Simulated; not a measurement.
# Ti4Ni4, a composed functional: a self-consistent calculation at fixed positions

Program: an electronic-structure code (development build), plane waves with its own PAW datasets. The cell is strained, with displaced atoms. It was generated, and needn't be a real material.

## Input

Lengths are in Å, energies in eV and positions fractional. Keys for the starting density, mixing and convergence are left out.

```yaml
crystal:
  lattice:
    - [3.179338, -0.192427, -4.244389]
    - [-0.710383, 4.731798, 0.216819]
    - [2.772331, 0.136011, 3.958557]
  atoms:
    - { symbol: Ti, position: [0.139173, 0.263038, 0.397686] }
    - { symbol: Ti, position: [0.621101, 0.319032, 0.932768] }
    - { symbol: Ti, position: [0.305909, 0.625523, 0.03402] }
    - { symbol: Ti, position: [0.851764, 0.74252, 0.633576] }
    - { symbol: Ni, position: [0.165444, 0.166853, 0.865663] }
    - { symbol: Ni, position: [0.63377, 0.17304, 0.418659] }
    - { symbol: Ni, position: [0.405973, 0.820457, 0.644365] }
    - { symbol: Ni, position: [0.85656, 0.863158, 0.075881] }
kpoints:
  mp_grid: { grid: [4, 4, 4], shift: [0.0, 0.0, 0.0] }
magnetization:
  spin_polarized: false
scf:
  occupations: { method: fermi_dirac, width: 0.1081 }
  lower_state_search: "off"
hamiltonian:
  pseudopotentials: { kind: paw }
  xc: { exchange: rpw86, correlation: pbe }
basis:
  ecutwfc: 420
```

## Result

- Free energy: -33551.7528 eV per cell, -4193.9691 eV per atom (its zero depends on the PAW datasets)
- Energy extrapolated to zero smearing: -33551.5762 eV per cell
- Valence electrons: 120
- k-points at the start of the run: 36
- Spin: not polarised

Electrons near each atom are the smooth valence density's integral over a sphere (radii in Å: Ti 1.40, Ni 1.38). The spheres may overlap, only waves up to 11 Å⁻¹ are summed, and the values aren't ionic charges.

| Atom | Electrons |
|---|---|
| Ti 1 | 11.02 |
| Ti 2 | 11.13 |
| Ti 3 | 11.13 |
| Ti 4 | 11.16 |
| Ni 5 | 18.19 |
| Ni 6 | 17.74 |
| Ni 7 | 17.89 |
| Ni 8 | 17.94 |

Long-wave Fourier components of the smooth valence density, as its integral over the cell times exp(-iG·r), in electrons:

| h k l | d, Å | Re | Im |
|---|---|---|---|
| 1 0 0 | 4.962 | -4.35 | -0.33 |
| 0 1 0 | 4.714 | 20.6 | -3.31 |
| 0 0 1 | 4.580 | 5.02 | 12.6 |
| 1 0 -1 | 4.078 | -0.66 | 0.39 |
| 1 -1 0 | 3.765 | 8.92 | 4.98 |
| 0 1 -1 | 3.416 | 4.36 | 1.94 |
| 1 -1 -1 | 3.210 | 23.3 | -3.80 |
| 0 1 1 | 3.168 | -12.4 | 6.84 |
| 1 1 0 | 3.152 | -1.11 | 6.71 |
| 1 1 -1 | 2.972 | -16.6 | 11.4 |
| 1 0 1 | 2.931 | 26.4 | -8.35 |
| 1 -1 1 | 2.678 | 28.8 | 0.32 |
| 2 0 -1 | 2.550 | -4.32 | 4.85 |
| 2 0 0 | 2.481 | -12.8 | -1.93 |

This state isn't known to be the ground state.
